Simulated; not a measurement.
# ErS2Rb, PBE with spin-orbit coupling: a self-consistent calculation at fixed positions

Program: an electronic-structure code (development build), plane waves with its own PAW datasets. The cell is strained, with displaced atoms. It was generated, and needn't be a real material.

## Input

Lengths are in Å, energies in eV and positions fractional. Keys for the starting density, mixing and convergence are left out.

```yaml
crystal:
  lattice:
    - [3.91021, -0.0061, -0.007969]
    - [-1.960388, 3.481326, 0.017732]
    - [-0.011523, -2.288878, 7.596372]
  atoms:
    - { symbol: Er, position: [0.56104, 0.017151, 0.532563], spin: 3, spin_axis: [-0.00145, -0.2885, 0.95748] }
    - { symbol: S, position: [0.304352, 0.499534, 0.704753] }
    - { symbol: S, position: [0.799587, 0.583591, 0.309835] }
    - { symbol: Rb, position: [0.989034, 0.03394, 0.983512] }
kpoints:
  mp_grid: { grid: [5, 5, 3], shift: [0.0, 0.5, 0.5] }
magnetization:
  noncollinear: true
  spin_orbit: true
scf:
  occupations: { method: cold, width: 0.1178 }
hamiltonian:
  pseudopotentials: { kind: paw_fr }
  xc: pbe
basis:
  ecutwfc: 420
```

## Result

- Free energy: -17179.8558 eV per cell, -4294.9640 eV per atom (its zero depends on the PAW datasets)
- Energy extrapolated to zero smearing: -17179.8569 eV per cell
- Valence electrons: 43
- k-points at the start of the run: 75
- Spin: spinor wavefunctions
- Total spin moment of the cell: about (1.0, -0.6, 2.4) μB

Electrons near each atom are the smooth valence density's integral over a sphere (radii in Å: Er 1.40, S 1.32, Rb 1.40). The spheres may overlap, only waves up to 11 Å⁻¹ are summed, and the values aren't ionic charges. The spin moments are the program's own, under a smooth weight round each atom that overlaps its neighbours', so an atom can show some of a neighbour's spin and they needn't add up to the total.

| Atom | Electrons | Spin moment (x, y, z), μB |
|---|---|---|
| Er 1 | 19.89 | 0.95, -0.54, 2.15 |
| S 2 | 5.51 | 0.01, -0.01, 0.03 |
| S 3 | 5.31 | 0.03, -0.02, 0.06 |
| Rb 4 | 7.51 | 0.00, 0.00, 0.00 |

Long-wave Fourier components of the smooth valence density, as its integral over the cell times exp(-iG·r), in electrons:

| h k l | d, Å | Re | Im |
|---|---|---|---|
| 0 0 1 | 7.605 | -15.6 | 4.98 |
| 0 0 2 | 3.803 | 14.4 | -4.89 |
| 0 1 -1 | 3.434 | -10.4 | -3.10 |
| 1 -1 0 | 3.379 | -8.41 | 5.48 |
| 1 0 0 | 3.367 | -9.62 | 6.09 |
| 0 1 0 | 3.334 | 13.9 | -1.05 |
| 1 -1 1 | 3.263 | 11.6 | -4.60 |
| 1 0 -1 | 3.262 | 14.0 | -1.24 |
| 0 1 -2 | 2.959 | 22.2 | 1.73 |
| 1 -1 -1 | 2.938 | 22.4 | -0.37 |
| 1 0 1 | 2.924 | 20.4 | -8.98 |
| 0 1 1 | 2.777 | -6.83 | 2.95 |
| 1 0 -2 | 2.728 | -7.16 | -1.48 |
| 1 -1 2 | 2.724 | -5.59 | 10.0 |

This state isn't known to be the ground state. An open f shell has many self-consistent states, and a run often ends in a higher one.
